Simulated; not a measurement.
# PbK2Se2O8, a composed functional: a self-consistent calculation at fixed positions

Program: an electronic-structure code (development build), plane waves with its own PAW datasets. The cell is a known structure type with other elements put in, at an estimated volume. It was generated, and needn't be a real material.

## Input

Lengths are in Å, energies in eV and positions fractional. Keys for the starting density, mixing and convergence are left out.

```yaml
crystal:
  lattice:
    - [2.025454, -5.212483, 0.0]
    - [0.0, 2.999761, -4.719525]
    - [5.694414, 5.212483, 0.0]
  atoms:
    - { symbol: Pb, position: [0.0, 0.0, 0.0] }
    - { symbol: K, position: [0.204, 0.796, 0.612] }
    - { symbol: K, position: [0.796, 0.204, 0.388] }
    - { symbol: Se, position: [0.404, 0.596, 0.212] }
    - { symbol: Se, position: [0.596, 0.404, 0.788] }
    - { symbol: O, position: [0.335, 0.665, 0.005] }
    - { symbol: O, position: [0.665, 0.335, 0.995] }
    - { symbol: O, position: [0.283, 0.252, 0.314] }
    - { symbol: O, position: [0.748, 0.717, 0.314] }
    - { symbol: O, position: [0.283, 0.717, 0.314] }
    - { symbol: O, position: [0.717, 0.748, 0.686] }
    - { symbol: O, position: [0.717, 0.283, 0.686] }
    - { symbol: O, position: [0.252, 0.283, 0.686] }
kpoints:
  mp_grid: { grid: [4, 4, 3], shift: [0.5, 0.5, 0.0] }
magnetization:
  spin_polarized: false
scf:
  occupations: { method: fermi_dirac }
  lower_state_search: "off"
hamiltonian:
  pseudopotentials: { kind: paw }
  xc:
    exchange: { pbe: { weight: 1.0, kappa: 1.196, mu: 0.1761 } }
    correlation: { pbe: { weight: 1.0, beta: 0.0446 } }
basis:
  ecutwfc: 420
```

## Result

- Free energy: -30354.8634 eV per cell, -2334.9895 eV per atom (its zero depends on the PAW datasets)
- Energy extrapolated to zero smearing: -30354.8634 eV per cell
- Valence electrons: 112
- k-points at the start of the run: 16
- Spin: not polarised

Electrons near each atom are the smooth valence density's integral over a sphere (radii in Å: Pb 1.40, K 1.40, Se 1.40, O 0.95). The spheres may overlap, only waves up to 11 Å⁻¹ are summed, and the values aren't ionic charges.

| Atom | Electrons |
|---|---|
| Pb 1 | 11.67 |
| K 2 | 7.88 |
| K 3 | 7.88 |
| Se 4 | 19.15 |
| Se 5 | 19.15 |
| O 6 | 6.12 |
| O 7 | 6.12 |
| O 8 | 5.77 |
| O 9 | 5.77 |
| O 10 | 5.77 |
| O 11 | 5.77 |
| O 12 | 5.77 |
| O 13 | 5.77 |

Long-wave Fourier components of the smooth valence density, as its integral over the cell times exp(-iG·r), in electrons:

| h k l | d, Å | Re | Im |
|---|---|---|---|
| 0 0 1 | 7.012 | 4.64 | 0.00 |
| 1 -1 -1 | 4.720 | -17.3 | 0.00 |
| 0 1 0 | 4.720 | -17.3 | 0.00 |
| 1 0 0 | 4.720 | -17.3 | 0.00 |
| 0 1 1 | 4.399 | 14.0 | 0.00 |
| 1 0 -1 | 4.399 | 14.0 | 0.00 |
| 1 -1 0 | 4.399 | 14.0 | 0.00 |
| 1 -1 -2 | 3.563 | -16.2 | 0.00 |
| 0 1 -1 | 3.563 | -16.2 | 0.00 |
| 1 0 1 | 3.563 | -16.2 | 0.00 |
| 0 0 2 | 3.506 | -20.8 | 0.00 |
| 0 1 2 | 3.176 | 32.1 | 0.00 |
| 1 0 -2 | 3.176 | 32.1 | 0.00 |
| 1 -1 1 | 3.176 | 32.1 | 0.00 |

This state isn't known to be the ground state.
